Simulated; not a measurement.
# Ba3P3La3, r2SCAN: a self-consistent calculation at fixed positions

Program: an electronic-structure code (development build), plane waves with its own PAW datasets. The cell is a known structure type with other elements put in, at an estimated volume. It was generated, and needn't be a real material.

## Input

Lengths are in Å, energies in eV and positions fractional. Keys for the starting density, mixing and convergence are left out.

```yaml
crystal:
  lattice:
    - [4.204739, 7.282819, 0.0]
    - [-4.204739, 7.282819, 0.0]
    - [0.0, 0.0, 4.952483]
  atoms:
    - { symbol: Ba, position: [0.58525, 0.41475, 0.5] }
    - { symbol: Ba, position: [0.41475, 0.0, 0.5] }
    - { symbol: Ba, position: [0.0, 0.58525, 0.5] }
    - { symbol: P, position: [0.33333, 0.33334, 0.0] }
    - { symbol: P, position: [0.66667, 0.66666, 0.0] }
    - { symbol: La, position: [0.238, 0.762, 0.0] }
    - { symbol: La, position: [0.762, 0.0, 0.0] }
    - { symbol: La, position: [0.0, 0.238, 0.0] }
    - { symbol: P, position: [0.0, 0.0, 0.5] }
kpoints:
  mp_grid: { grid: [3, 3, 4], shift: [0.0, 0.0, 0.5] }
magnetization:
  spin_polarized: false
scf:
  occupations: { method: fermi_dirac, width: 0.0152 }
  lower_state_search: "off"
hamiltonian:
  pseudopotentials: { kind: paw }
  xc: r2scan
basis:
  ecutwfc: 500
```

## Result

- Free energy: -38972.6851 eV per cell, -4330.2983 eV per atom (its zero depends on the PAW datasets)
- Energy extrapolated to zero smearing: -38972.6815 eV per cell
- Valence electrons: 78
- k-points at the start of the run: 6
- Spin: not polarised

Electrons near each atom are the smooth valence density's integral over a sphere (radii in Å: Ba 1.40, P 1.39, La 1.40). The spheres may overlap, only waves up to 11 Å⁻¹ are summed, and the values aren't ionic charges.

| Atom | Electrons |
|---|---|
| Ba 1 | 7.38 |
| Ba 2 | 7.38 |
| Ba 3 | 7.38 |
| P 4 | 4.30 |
| P 5 | 4.30 |
| La 6 | 8.25 |
| La 7 | 8.25 |
| La 8 | 8.25 |
| P 9 | 4.36 |

Long-wave Fourier components of the smooth valence density, as its integral over the cell times exp(-iG·r), in electrons:

| h k l | d, Å | Re | Im |
|---|---|---|---|
| 0 1 0 | 7.283 | 4.57 | 0.00 |
| 1 0 0 | 7.283 | 4.57 | 0.00 |
| 1 1 0 | 7.283 | 4.57 | 0.00 |
| 0 0 1 | 4.952 | 6.19 | 0.00 |
| 1 2 0 | 4.205 | -2.43 | 1.04 |
| 1 -1 0 | 4.205 | -2.43 | 1.04 |
| 2 1 0 | 4.205 | -2.43 | -1.04 |
| 0 1 1 | 4.095 | 4.69 | 0.00 |
| 0 1 -1 | 4.095 | 4.69 | 0.00 |
| 1 0 1 | 4.095 | 4.69 | 0.00 |
| 1 0 -1 | 4.095 | 4.69 | 0.00 |
| 1 1 1 | 4.095 | 4.69 | 0.00 |
| 1 1 -1 | 4.095 | 4.69 | 0.00 |
| 0 2 0 | 3.641 | 3.84 | 0.00 |

This state isn't known to be the ground state.
